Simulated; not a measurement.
# Pb6CdS9, a composed functional: a self-consistent calculation at fixed positions

Program: an electronic-structure code (development build), plane waves with its own PAW datasets. The cell is a known structure type with other elements put in, then strained and with its atoms displaced. It was generated, and needn't be a real material.

## Input

Lengths are in Å, energies in eV and positions fractional. Keys for the starting density, mixing and convergence are left out.

```yaml
crystal:
  lattice:
    - [-0.009672, 4.032838, 0.034131]
    - [6.272686, -2.032281, -0.044127]
    - [2.536037, -0.133278, -14.86003]
  atoms:
    - { symbol: Pb, position: [0.79572, 0.525634, 0.871566] }
    - { symbol: Pb, position: [0.26789, 0.427295, 0.137997] }
    - { symbol: Pb, position: [0.322375, 0.713647, 0.559244] }
    - { symbol: Pb, position: [0.654968, 0.309518, 0.421932] }
    - { symbol: Pb, position: [0.033881, 0.07444, 0.709705] }
    - { symbol: Pb, position: [0.953748, 0.886578, 0.297075] }
    - { symbol: Cd, position: [0.024183, 0.970173, 0.003954] }
    - { symbol: S, position: [0.63365, 0.250058, 0.030708] }
    - { symbol: S, position: [0.325645, 0.71685, 0.969098] }
    - { symbol: S, position: [0.1191, 0.226947, 0.830111] }
    - { symbol: S, position: [0.890319, 0.771357, 0.145863] }
    - { symbol: S, position: [0.967398, 0.994996, 0.480947] }
    - { symbol: S, position: [0.64874, 0.393523, 0.61841] }
    - { symbol: S, position: [0.34626, 0.660661, 0.373322] }
    - { symbol: S, position: [0.432575, 0.883253, 0.715582] }
    - { symbol: S, position: [0.657442, 0.185509, 0.273475] }
kpoints:
  mp_grid: { grid: [5, 3, 2], shift: [0.0, 0.5, 0.0] }
magnetization:
  spin_polarized: false
scf:
  occupations: { method: fermi_dirac, width: 0.023 }
  lower_state_search: "off"
hamiltonian:
  pseudopotentials: { kind: paw }
  xc: { exchange: { pbe: 0.58, rpbe: 0.42 }, correlation: pbe }
basis:
  ecutwfc: 420
```

## Result

- Free energy: -87867.2820 eV per cell, -5491.7051 eV per atom (its zero depends on the PAW datasets)
- Energy extrapolated to zero smearing: -87867.2782 eV per cell
- Valence electrons: 158
- k-points at the start of the run: 16
- Spin: not polarised

Electrons near each atom are the smooth valence density's integral over a sphere (radii in Å: Pb 1.40, Cd 1.40, S 1.32). The spheres may overlap, only waves up to 11 Å⁻¹ are summed, and the values aren't ionic charges.

| Atom | Electrons |
|---|---|
| Pb 1 | 11.92 |
| Pb 2 | 11.87 |
| Pb 3 | 11.93 |
| Pb 4 | 11.97 |
| Pb 5 | 12.39 |
| Pb 6 | 12.05 |
| Cd 7 | 18.83 |
| S 8 | 5.29 |
| S 9 | 5.32 |
| S 10 | 5.52 |
| S 11 | 5.42 |
| S 12 | 5.28 |
| S 13 | 5.21 |
| S 14 | 5.33 |
| S 15 | 5.54 |
| S 16 | 5.37 |

Long-wave Fourier components of the smooth valence density, as its integral over the cell times exp(-iG·r), in electrons:

| h k l | d, Å | Re | Im |
|---|---|---|---|
| 0 0 1 | 14.847 | 7.40 | -2.82 |
| 0 0 2 | 7.424 | 12.2 | 1.94 |
| 0 1 0 | 6.174 | 12.2 | 2.80 |
| 0 1 1 | 6.085 | 4.05 | 1.14 |
| 0 1 -1 | 5.381 | 0.96 | -2.73 |
| 0 1 2 | 5.209 | 1.02 | 4.03 |
| 0 0 3 | 4.949 | 14.8 | -4.29 |
| 0 1 -2 | 4.389 | -4.82 | 8.69 |
| 0 1 3 | 4.234 | 15.8 | -1.97 |
| 1 -1 0 | 3.835 | 17.9 | -9.29 |
| 1 0 0 | 3.831 | 20.5 | -1.02 |
| 1 -1 -1 | 3.778 | 20.3 | -2.08 |
| 1 0 1 | 3.743 | 22.1 | -0.67 |
| 0 0 4 | 3.712 | 4.87 | -0.61 |

This state isn't known to be the ground state.
